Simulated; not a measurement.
# Se4Mo2, a composed functional: a self-consistent calculation at fixed positions

Program: an electronic-structure code (development build), plane waves with its own PAW datasets. The cell matches entry 2310945 of the Crystallography Open Database, at 1.048 times its volume per atom.

## Input

Lengths are in Å, energies in eV and positions fractional. Keys for the starting density, mixing and convergence are left out.

```yaml
crystal:
  lattice:
    - [3.34004191, 0.0, 0.0]
    - [-1.67002095, 2.89255959, 0.0]
    - [0.0, 0.0, 13.10417902]
  atoms:
    - { symbol: Se, position: [0.3333, 0.6667, 0.625] }
    - { symbol: Se, position: [0.6666, 0.3333, 0.125] }
    - { symbol: Se, position: [0.3333, 0.6667, 0.875] }
    - { symbol: Se, position: [0.6667, 0.3334, 0.375] }
    - { symbol: Mo, position: [0.3333, 0.6667, 0.25], spin: 2.0 }
    - { symbol: Mo, position: [0.6666, 0.3333, 0.75], spin: 2.0 }
kpoints:
  mp_grid: { grid: [4, 4, 1], shift: [0, 0, 0] }
magnetization:
  spin_polarized: true
scf:
  occupations: { method: fermi_dirac }
hamiltonian:
  pseudopotentials: { kind: paw }
  xc: { exchange: pbe, correlation: pbe, exx: { coeff: 0.059 } }
basis:
  ecutwfc: 420
```

## Result

The hybrid ran on the mesh above. Its free energy and density were then corrected to a 6×6×2 mesh, by adding the change that a PBE run showed between the two meshes.

- Free energy: -31794.4303 eV per cell, -5299.0717 eV per atom (its zero depends on the PAW datasets)
- Valence electrons: 92
- k-points at the start of the run: 10
- Spin: collinear, with every site's spin moment under 0.01 μB

Electrons near each atom are the smooth valence density's integral over a sphere (radii in Å: Se 1.40, Mo 1.40). The spheres may overlap, only waves up to 11 Å⁻¹ are summed, and the values aren't ionic charges.

| Atom | Electrons |
|---|---|
| Se 1 | 15.17 |
| Se 2 | 15.17 |
| Se 3 | 15.17 |
| Se 4 | 15.17 |
| Mo 5 | 12.83 |
| Mo 6 | 12.83 |

Long-wave Fourier components of the smooth valence density, as its integral over the cell times exp(-iG·r), in electrons:

| h k l | d, Å | Re | Im |
|---|---|---|---|
| 0 0 2 | 6.552 | -24.3 | 0.00 |
| 0 0 4 | 3.276 | -29.0 | 0.00 |
| 1 0 0 | 2.893 | -28.7 | -0.01 |
| 1 -1 0 | 2.893 | -28.7 | -0.01 |
| 0 1 0 | 2.893 | -28.7 | 0.00 |
| 1 0 1 | 2.825 | 13.1 | 0.00 |
| 1 0 -1 | 2.825 | -13.1 | 0.00 |
| 1 -1 1 | 2.825 | -13.1 | 0.00 |
| 1 -1 -1 | 2.825 | 13.1 | 0.00 |
| 0 1 1 | 2.825 | -13.1 | 0.00 |
| 0 1 -1 | 2.825 | 13.1 | -0.01 |
| 1 0 2 | 2.646 | 6.60 | 0.01 |
| 1 0 -2 | 2.646 | 6.60 | 0.00 |
| 1 -1 2 | 2.646 | 6.60 | 0.00 |

This state isn't known to be the ground state.
